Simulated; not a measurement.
# Fe2Ni6Tl3Lu, PBE: a self-consistent calculation at fixed positions

Program: an electronic-structure code (development build), plane waves with its own PAW datasets. The cell is a stack of two films. It was generated, and needn't be a real material.

## Input

Lengths are in Å, energies in eV and positions fractional. Keys for the starting density, mixing and convergence are left out.

```yaml
crystal:
  lattice:
    - [4.123833, 0.099064, -0.085567]
    - [-0.099064, -4.137396, 0.062519]
    - [-0.254709, -0.186101, 12.693435]
  atoms:
    - { symbol: Fe, position: [0.859908, 0.440149, 0.128467] }
    - { symbol: Fe, position: [0.889923, 0.444507, 0.368865] }
    - { symbol: Ni, position: [0.880808, 0.955134, 0.055224] }
    - { symbol: Ni, position: [0.861319, 0.0039, 0.268186] }
    - { symbol: Ni, position: [0.3391, 0.943942, 0.152918] }
    - { symbol: Ni, position: [0.327625, 0.957352, 0.383868] }
    - { symbol: Ni, position: [0.376709, 0.487599, 0.058942] }
    - { symbol: Ni, position: [0.338172, 0.466096, 0.270961] }
    - { symbol: Tl, position: [0.400275, 0.353703, 0.581448] }
    - { symbol: Tl, position: [0.939223, 0.804621, 0.591281] }
    - { symbol: Tl, position: [0.343147, 0.819109, 0.848319] }
    - { symbol: Lu, position: [0.894844, 0.313175, 0.82723] }
kpoints:
  mp_grid: { grid: [5, 4, 2], shift: [0.5, 0.5, 0.0] }
magnetization:
  spin_polarized: false
scf:
  occupations: { method: fermi_dirac }
  lower_state_search: "off"
hamiltonian:
  pseudopotentials: { kind: paw }
  xc: pbe
basis:
  ecutwfc: 420
```

## Result

- Free energy: -93057.5343 eV per cell, -7754.7945 eV per atom (its zero depends on the PAW datasets)
- Energy extrapolated to zero smearing: -93057.1204 eV per cell
- Valence electrons: 204
- k-points at the start of the run: 20
- Spin: not polarised

Electrons near each atom are the smooth valence density's integral over a sphere (radii in Å: Fe 1.40, Ni 1.38, Tl 1.40, Lu 1.40). The spheres may overlap, only waves up to 11 Å⁻¹ are summed, and the values aren't ionic charges.

| Atom | Electrons |
|---|---|
| Fe 1 | 15.93 |
| Fe 2 | 15.50 |
| Ni 3 | 17.71 |
| Ni 4 | 17.70 |
| Ni 5 | 17.80 |
| Ni 6 | 17.38 |
| Ni 7 | 17.74 |
| Ni 8 | 17.69 |
| Tl 9 | 11.37 |
| Tl 10 | 11.38 |
| Tl 11 | 11.49 |
| Lu 12 | 22.84 |

Long-wave Fourier components of the smooth valence density, as its integral over the cell times exp(-iG·r), in electrons:

| h k l | d, Å | Re | Im |
|---|---|---|---|
| 0 0 1 | 12.681 | 23.1 | -52.1 |
| 0 0 2 | 6.341 | -19.0 | -3.46 |
| 0 0 3 | 4.227 | -7.49 | -13.5 |
| 0 1 0 | 4.133 | -1.97 | -9.34 |
| 1 0 0 | 4.118 | 17.1 | -6.90 |
| 1 0 -1 | 3.963 | 15.2 | 0.26 |
| 0 1 1 | 3.962 | 3.83 | -9.82 |
| 0 1 -1 | 3.897 | -8.28 | 6.58 |
| 1 0 1 | 3.872 | -7.92 | 14.1 |
| 1 0 -2 | 3.518 | -6.21 | -11.6 |
| 0 1 2 | 3.508 | 11.4 | 12.3 |
| 0 1 -2 | 3.418 | -12.5 | 11.3 |
| 1 0 2 | 3.393 | -8.77 | 6.70 |
| 0 0 4 | 3.170 | -39.7 | -62.6 |

This state isn't known to be the ground state.
